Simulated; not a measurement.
# MgN2Be2, PBE: a self-consistent calculation at fixed positions

Program: an electronic-structure code (development build), plane waves with its own PAW datasets. The cell matches entry 1535035 of the Crystallography Open Database, at 1.027 times its volume per atom.

## Input

Lengths are in Å, energies in eV and positions fractional. Keys for the starting density, mixing and convergence are left out.

```yaml
crystal:
  lattice:
    - [1.491009, 2.582499, 0.0]
    - [-1.491009, 2.582499, 0.0]
    - [0.0, 0.0, 5.134001]
  atoms:
    - { symbol: Mg, position: [0.0, 0.0, 0.0] }
    - { symbol: "N", position: [0.33333, 0.33334, 0.2759] }
    - { symbol: "N", position: [0.66667, 0.66666, 0.7241] }
    - { symbol: Be, position: [0.33333, 0.33334, 0.622] }
    - { symbol: Be, position: [0.66667, 0.66666, 0.378] }
kpoints:
  mp_grid: { grid: [7, 7, 4], shift: [0.0, 0.0, 0.0] }
magnetization:
  spin_polarized: false
scf:
  occupations: { method: fermi_dirac, width: 0.0233 }
  lower_state_search: "off"
hamiltonian:
  pseudopotentials: { kind: paw }
  xc: pbe
basis:
  ecutwfc: 420
```

## Result

- Free energy: -2882.4591 eV per cell, -576.4918 eV per atom (its zero depends on the PAW datasets)
- Energy extrapolated to zero smearing: -2882.4591 eV per cell
- Valence electrons: 24
- k-points at the start of the run: 28
- Spin: not polarised

Electrons near each atom are the smooth valence density's integral over a sphere (radii in Å: Mg 1.40, N 1.02, Be 1.31). The spheres may overlap, only waves up to 11 Å⁻¹ are summed, and the values aren't ionic charges.

| Atom | Electrons |
|---|---|
| Mg 1 | 9.56 |
| N 2 | 5.10 |
| N 3 | 5.10 |
| Be 4 | 3.44 |
| Be 5 | 3.44 |

Long-wave Fourier components of the smooth valence density, as the integral over the cell of the density times exp(-iG·r), in electrons:

| h k l | d, Å | Re | Im |
|---|---|---|---|
| 0 0 1 | 5.134 | 5.27 | 0.00 |
| 0 1 0 | 2.583 | 3.18 | 0.00 |
| 1 0 0 | 2.583 | 3.18 | 0.00 |
| 1 1 0 | 2.583 | 3.18 | 0.00 |
| 0 0 2 | 2.567 | 0.83 | 0.00 |
| 0 1 1 | 2.307 | 2.61 | 0.00 |
| 0 1 -1 | 2.307 | 11.2 | 0.00 |
| 1 0 1 | 2.307 | 2.61 | 0.00 |
| 1 0 -1 | 2.307 | 11.2 | 0.00 |
| 1 1 1 | 2.307 | 11.2 | 0.00 |
| 1 1 -1 | 2.307 | 2.61 | 0.00 |
| 0 1 2 | 1.821 | 7.91 | 0.00 |
| 0 1 -2 | 1.821 | 6.13 | 0.00 |
| 1 0 2 | 1.821 | 7.91 | 0.00 |

This state isn't known to be the ground state.
